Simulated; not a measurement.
# Si2Cu2Er2, PBE: a self-consistent calculation at fixed positions

Program: an electronic-structure code (development build), plane waves with its own PAW datasets. The cell is strained, with displaced atoms. It was generated, and needn't be a real material.

## Input

Lengths are in Å, energies in eV and positions fractional. Keys for the starting density, mixing and convergence are left out.

```yaml
crystal:
  lattice:
    - [4.180854, -0.026584, 0.056216]
    - [-2.113449, 3.564543, -0.024638]
    - [0.099376, 0.007083, 7.282737]
  atoms:
    - { symbol: Si, position: [0.409153, 0.670811, 0.74125] }
    - { symbol: Si, position: [0.694296, 0.403189, 0.244384] }
    - { symbol: Cu, position: [0.344093, 0.710487, 0.247141] }
    - { symbol: Cu, position: [0.618923, 0.290034, 0.738592] }
    - { symbol: Er, position: [0.015981, 0.981564, 0.99784] }
    - { symbol: Er, position: [0.967282, 0.060291, 0.505898] }
kpoints:
  mp_grid: { grid: [5, 5, 3], shift: [0.5, 0.5, 0.5] }
magnetization:
  spin_polarized: false
scf:
  occupations: { method: fermi_dirac }
  lower_state_search: "off"
hamiltonian:
  pseudopotentials: { kind: paw }
  xc: pbe
basis:
  ecutwfc: 420
```

## Result

- Free energy: -38696.3636 eV per cell, -6449.3939 eV per atom (its zero depends on the PAW datasets)
- Energy extrapolated to zero smearing: -38695.8102 eV per cell
- Valence electrons: 90
- k-points at the start of the run: 38
- Spin: not polarised

Electrons near each atom are the smooth valence density's integral over a sphere (radii in Å: Si 1.40, Cu 1.40, Er 1.40). The spheres may overlap, only waves up to 11 Å⁻¹ are summed, and the values aren't ionic charges.

| Atom | Electrons |
|---|---|
| Si 1 | 3.71 |
| Si 2 | 3.49 |
| Cu 3 | 18.79 |
| Cu 4 | 18.93 |
| Er 5 | 20.07 |
| Er 6 | 20.14 |

Long-wave Fourier components of the smooth valence density, as its integral over the cell times exp(-iG·r), in electrons:

| h k l | d, Å | Re | Im |
|---|---|---|---|
| 0 0 1 | 7.281 | -1.03 | 0.97 |
| 0 0 2 | 3.640 | -2.27 | -3.93 |
| 1 -1 0 | 3.623 | 10.9 | 3.43 |
| 1 0 0 | 3.582 | 9.59 | 0.03 |
| 0 1 0 | 3.551 | 21.0 | -3.53 |
| 1 -1 1 | 3.272 | 24.0 | -6.86 |
| 1 0 1 | 3.245 | -19.8 | -8.10 |
| 1 -1 -1 | 3.215 | -18.9 | -14.5 |
| 0 1 1 | 3.194 | 28.4 | 9.70 |
| 0 1 -1 | 3.189 | -26.1 | 7.37 |
| 1 0 -1 | 3.183 | 21.7 | -2.90 |
| 1 -1 2 | 2.597 | 38.6 | 6.86 |
| 1 0 2 | 2.585 | 44.9 | 4.39 |
| 0 1 2 | 2.545 | 30.3 | -3.45 |

This state isn't known to be the ground state.
